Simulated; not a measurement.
# Li3SnInPt2Al4, PBE: a self-consistent calculation at fixed positions

Program: an electronic-structure code (development build), plane waves with its own PAW datasets. The cell is a stack of two films. It was generated, and needn't be a real material.

## Input

Lengths are in Å, energies in eV and positions fractional. Keys for the starting density, mixing and convergence are left out.

```yaml
crystal:
  lattice:
    - [4.577079, -0.013371, -0.038429]
    - [2.300119, -3.976623, -0.0214]
    - [-0.095574, 0.006276, 11.242338]
  atoms:
    - { symbol: Li, position: [0.588956, 0.019156, 0.287454] }
    - { symbol: Sn, position: [0.978202, 0.331254, 0.089721] }
    - { symbol: In, position: [0.301838, 0.678045, 0.194557] }
    - { symbol: Pt, position: [0.760845, 0.617798, 0.667531] }
    - { symbol: Pt, position: [0.015914, 0.985577, 0.943117] }
    - { symbol: Al, position: [0.397234, 0.352595, 0.59344] }
    - { symbol: Al, position: [0.761364, 0.605495, 0.860169] }
    - { symbol: Al, position: [0.776917, 0.630558, 0.464802] }
    - { symbol: Al, position: [0.094691, 0.96905, 0.739006] }
    - { symbol: Li, position: [0.072117, 0.99784, 0.524442] }
    - { symbol: Li, position: [0.407696, 0.302866, 0.811499] }
kpoints:
  mp_grid: { grid: [5, 5, 2], shift: [0.0, 0.5, 0.5] }
magnetization:
  spin_polarized: false
scf:
  occupations: { method: fermi_dirac }
  lower_state_search: "off"
hamiltonian:
  pseudopotentials: { kind: paw }
  xc: pbe
basis:
  ecutwfc: 420
```

## Result

- Free energy: -39432.9016 eV per cell, -3584.8092 eV per atom (its zero depends on the PAW datasets)
- Energy extrapolated to zero smearing: -39432.8383 eV per cell
- Valence electrons: 84
- k-points at the start of the run: 25
- Spin: not polarised

Electrons near each atom are the smooth valence density's integral over a sphere (radii in Å: Li 1.40, Sn 1.40, In 1.40, Pt 1.40, Al 1.40). The spheres may overlap, only waves up to 11 Å⁻¹ are summed, and the values aren't ionic charges.

| Atom | Electrons |
|---|---|
| Li 1 | 2.65 |
| Sn 2 | 12.65 |
| In 3 | 11.50 |
| Pt 4 | 17.37 |
| Pt 5 | 17.35 |
| Al 6 | 2.06 |
| Al 7 | 2.58 |
| Al 8 | 2.19 |
| Al 9 | 2.37 |
| Li 10 | 2.92 |
| Li 11 | 2.97 |

Long-wave Fourier components of the smooth valence density, as its integral over the cell times exp(-iG·r), in electrons:

| h k l | d, Å | Re | Im |
|---|---|---|---|
| 0 0 1 | 11.241 | 17.5 | 8.23 |
| 0 0 2 | 5.621 | -0.89 | -17.8 |
| 1 1 0 | 3.975 | 8.35 | -15.8 |
| 0 1 0 | 3.970 | -3.16 | 8.43 |
| 1 0 0 | 3.955 | 19.7 | 4.55 |
| 1 1 -1 | 3.766 | 11.6 | 5.73 |
| 1 0 -1 | 3.747 | 32.5 | -12.6 |
| 0 0 3 | 3.747 | 6.44 | 7.60 |
| 0 1 -1 | 3.744 | 12.7 | -8.31 |
| 0 1 1 | 3.742 | 5.93 | -7.68 |
| 1 1 1 | 3.730 | 19.3 | -10.3 |
| 1 0 1 | 3.715 | 1.64 | -5.22 |
| 1 1 -2 | 3.269 | 22.4 | -13.5 |
| 1 0 -2 | 3.256 | 11.9 | 0.36 |

This state isn't known to be the ground state.
